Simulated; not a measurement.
# Ce2BiO2, r2SCAN +U: a self-consistent calculation at fixed positions

Program: an electronic-structure code (development build), plane waves with its own PAW datasets. The cell is strained, with displaced atoms. It was generated, and needn't be a real material.

## Input

Lengths are in Å, energies in eV and positions fractional. Keys for the starting density, mixing and convergence are left out.

```yaml
crystal:
  lattice:
    - [-0.016147, 4.130443, -0.156955]
    - [4.029994, -0.016147, -0.104897]
    - [2.185514, 2.324368, -6.756651]
  atoms:
    - { symbol: Ce, position: [0.339719, 0.343848, 0.32319], spin: 1.0 }
    - { symbol: Ce, position: [0.658659, 0.654577, 0.688657], spin: 1.0 }
    - { symbol: Bi, position: [0.003202, 0.003413, 0.990749] }
    - { symbol: O, position: [0.247676, 0.7523, 0.502966] }
    - { symbol: O, position: [0.742259, 0.246113, 0.51087] }
kpoints:
  mp_grid: { grid: [5, 5, 3], shift: [0.0, 0.0, 0.0] }
magnetization:
  spin_polarized: true
scf:
  occupations: { method: fermi_dirac }
hamiltonian:
  pseudopotentials: { kind: paw }
  xc: r2scan
  hubbard:
    projectors: all-electron-ortho-atomic
    sites: [{ species: Ce, l: f, u_eff: 3.03 }]
basis:
  ecutwfc: 500
```

## Result

- Free energy: -26735.7003 eV per cell, -5347.1401 eV per atom (its zero depends on the PAW datasets)
- Energy extrapolated to zero smearing: -26735.6780 eV per cell
- Valence electrons: 51
- k-points at the start of the run: 38
- Spin: collinear
- Total spin moment of the cell: about 1.8 μB

Electrons near each atom are the smooth valence density's integral over a sphere (radii in Å: Ce 1.40, Bi 1.40, O 0.95). The spheres may overlap, only waves up to 11 Å⁻¹ are summed, and the values aren't ionic charges. The spin moments are the program's own, from other spheres that don't overlap.

| Atom | Electrons | Spin moment, μB |
|---|---|---|
| Ce 1 | 9.33 | 0.91 |
| Ce 2 | 9.34 | 0.88 |
| Bi 3 | 12.96 | -0.05 |
| O 4 | 5.75 | -0.03 |
| O 5 | 5.75 | -0.03 |

Long-wave Fourier components of the smooth valence density, as its integral over the cell times exp(-iG·r), in electrons:

| h k l | d, Å | Re | Im |
|---|---|---|---|
| 0 0 1 | 6.604 | -6.33 | 1.55 |
| 1 0 1 | 4.024 | 2.93 | 0.64 |
| 0 1 1 | 3.909 | 3.36 | 0.59 |
| 1 0 0 | 3.849 | 2.93 | -0.23 |
| 0 1 0 | 3.795 | 3.04 | -0.24 |
| 0 0 2 | 3.302 | 11.2 | 0.70 |
| 1 0 2 | 3.134 | 18.3 | 0.09 |
| 0 1 2 | 3.053 | 17.2 | 0.12 |
| 1 0 -1 | 2.897 | 16.5 | -0.20 |
| 1 -1 0 | 2.896 | 7.29 | -0.23 |
| 0 1 -1 | 2.895 | 15.6 | -0.26 |
| 1 1 1 | 2.864 | 7.07 | -0.04 |
| 1 1 2 | 2.721 | 12.3 | 0.28 |
| 1 -1 1 | 2.668 | 12.4 | 0.36 |

This state isn't known to be the ground state. An open f shell has many self-consistent states, and a run often ends in a higher one.
